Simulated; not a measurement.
# O4TbBi2Zn, a composed functional: a self-consistent calculation at fixed positions

Program: an electronic-structure code (development build), plane waves with its own PAW datasets. The cell is a known structure type with other elements put in, at an estimated volume. It was generated, and needn't be a real material.

## Input

Lengths are in Å, energies in eV and positions fractional. Keys for the starting density, mixing and convergence are left out.

```yaml
crystal:
  lattice:
    - [3.7328326, 0.0, 0.0]
    - [0.0, 3.7328326, 0.0]
    - [0.0, 0.0, 9.13129496]
  atoms:
    - { symbol: O, position: [0.5, 0.0, 0.855] }
    - { symbol: O, position: [0.0, 0.5, 0.855] }
    - { symbol: O, position: [0.5, 0.0, 0.145] }
    - { symbol: O, position: [0.0, 0.5, 0.145] }
    - { symbol: Tb, position: [0.0, 0.0, 0.0] }
    - { symbol: Bi, position: [0.5, 0.5, 0.7403] }
    - { symbol: Bi, position: [0.5, 0.5, 0.2597] }
    - { symbol: Zn, position: [0.0, 0.0, 0.5] }
kpoints:
  mp_grid: { grid: [5, 5, 2], shift: [0.5, 0.5, 0.0] }
magnetization:
  spin_polarized: false
scf:
  occupations: { method: cold, width: 0.0741 }
  lower_state_search: "off"
hamiltonian:
  pseudopotentials: { kind: paw }
  xc:
    exchange: { pbe: { weight: 1.0, kappa: 0.506, mu: 0.1291 } }
    correlation: pbe
basis:
  ecutwfc: 420
```

## Result

- Free energy: -39794.5423 eV per cell, -4974.3178 eV per atom (its zero depends on the PAW datasets)
- Energy extrapolated to zero smearing: -39794.5422 eV per cell
- Valence electrons: 85
- k-points at the start of the run: 12
- Spin: not polarised

Electrons near each atom are the smooth valence density's integral over a sphere (radii in Å: O 0.95, Tb 1.40, Bi 1.40, Zn 1.40). The spheres may overlap, only waves up to 11 Å⁻¹ are summed, and the values aren't ionic charges.

| Atom | Electrons |
|---|---|
| O 1 | 5.75 |
| O 2 | 5.75 |
| O 3 | 5.75 |
| O 4 | 5.75 |
| Tb 5 | 17.21 |
| Bi 6 | 12.98 |
| Bi 7 | 12.98 |
| Zn 8 | 10.94 |

Long-wave Fourier components of the smooth valence density, as its integral over the cell times exp(-iG·r), in electrons:

| h k l | d, Å | Re | Im |
|---|---|---|---|
| 0 0 1 | 9.131 | 18.9 | 0.00 |
| 0 0 2 | 4.566 | -1.92 | 0.00 |
| 0 1 0 | 3.733 | 3.83 | 0.00 |
| 1 0 0 | 3.733 | 3.83 | 0.00 |
| 0 1 1 | 3.455 | 5.11 | 0.00 |
| 0 1 -1 | 3.455 | 5.11 | 0.00 |
| 1 0 1 | 3.455 | 5.11 | 0.00 |
| 1 0 -1 | 3.455 | 5.11 | 0.00 |
| 0 0 3 | 3.044 | -10.3 | 0.00 |
| 0 1 2 | 2.890 | 34.5 | 0.00 |
| 0 1 -2 | 2.890 | 34.5 | 0.00 |
| 1 0 2 | 2.890 | 34.5 | 0.00 |
| 1 0 -2 | 2.890 | 34.5 | 0.00 |
| 1 1 0 | 2.639 | 15.4 | 0.00 |

This state isn't known to be the ground state.
